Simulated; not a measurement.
# Bi4La2Au2, LDA: a self-consistent calculation at fixed positions

Program: an electronic-structure code (development build), plane waves with its own PAW datasets. The cell is a known structure type with other elements put in, at an estimated volume. It was generated, and needn't be a real material.

## Input

Lengths are in Å, energies in eV and positions fractional. Keys for the starting density, mixing and convergence are left out.

```yaml
crystal:
  lattice:
    - [4.648762, 0.0, 0.0]
    - [0.0, 4.648762, 0.0]
    - [0.0, 0.0, 9.981905]
  atoms:
    - { symbol: Bi, position: [0.25, 0.25, 0.8189] }
    - { symbol: Bi, position: [0.75, 0.75, 0.1811] }
    - { symbol: La, position: [0.75, 0.75, 0.7615] }
    - { symbol: La, position: [0.25, 0.25, 0.2385] }
    - { symbol: Bi, position: [0.75, 0.25, 0.5] }
    - { symbol: Bi, position: [0.25, 0.75, 0.5] }
    - { symbol: Au, position: [0.75, 0.25, 0.0] }
    - { symbol: Au, position: [0.25, 0.75, 0.0] }
kpoints:
  mp_grid: { grid: [4, 4, 2], shift: [0.0, 0.0, 0.0] }
magnetization:
  spin_polarized: false
scf:
  occupations: { method: fermi_dirac }
  lower_state_search: "off"
hamiltonian:
  pseudopotentials: { kind: paw }
  xc: lda
basis:
  ecutwfc: 420
```

## Result

- Free energy: -86231.1582 eV per cell, -10778.8948 eV per atom (its zero depends on the PAW datasets)
- Energy extrapolated to zero smearing: -86231.1048 eV per cell
- Valence electrons: 120
- k-points at the start of the run: 12
- Spin: not polarised

Electrons near each atom are the smooth valence density's integral over a sphere (radii in Å: Bi 1.40, La 1.40, Au 1.40). The spheres may overlap, only waves up to 11 Å⁻¹ are summed, and the values aren't ionic charges.

| Atom | Electrons |
|---|---|
| Bi 1 | 12.95 |
| Bi 2 | 12.95 |
| La 3 | 8.22 |
| La 4 | 8.22 |
| Bi 5 | 12.89 |
| Bi 6 | 12.89 |
| Au 7 | 17.87 |
| Au 8 | 17.87 |

Long-wave Fourier components of the smooth valence density, as its integral over the cell times exp(-iG·r), in electrons:

| h k l | d, Å | Re | Im |
|---|---|---|---|
| 0 0 1 | 9.982 | 21.4 | 0.00 |
| 0 0 2 | 4.991 | 25.3 | 0.00 |
| 0 1 1 | 4.214 | 6.65 | 0.00 |
| 0 1 -1 | 4.214 | -6.65 | 0.00 |
| 1 0 1 | 4.214 | 6.65 | 0.00 |
| 1 0 -1 | 4.214 | -6.65 | 0.00 |
| 0 1 2 | 3.402 | 12.2 | 0.00 |
| 0 1 -2 | 3.402 | -12.2 | 0.00 |
| 1 0 2 | 3.402 | 12.2 | 0.00 |
| 1 0 -2 | 3.402 | -12.2 | 0.00 |
| 0 0 3 | 3.327 | -10.9 | 0.00 |
| 1 1 0 | 3.287 | 16.2 | 0.00 |
| 1 -1 0 | 3.287 | -16.2 | 0.00 |
| 1 1 1 | 3.122 | 0.26 | 0.00 |

This state isn't known to be the ground state.
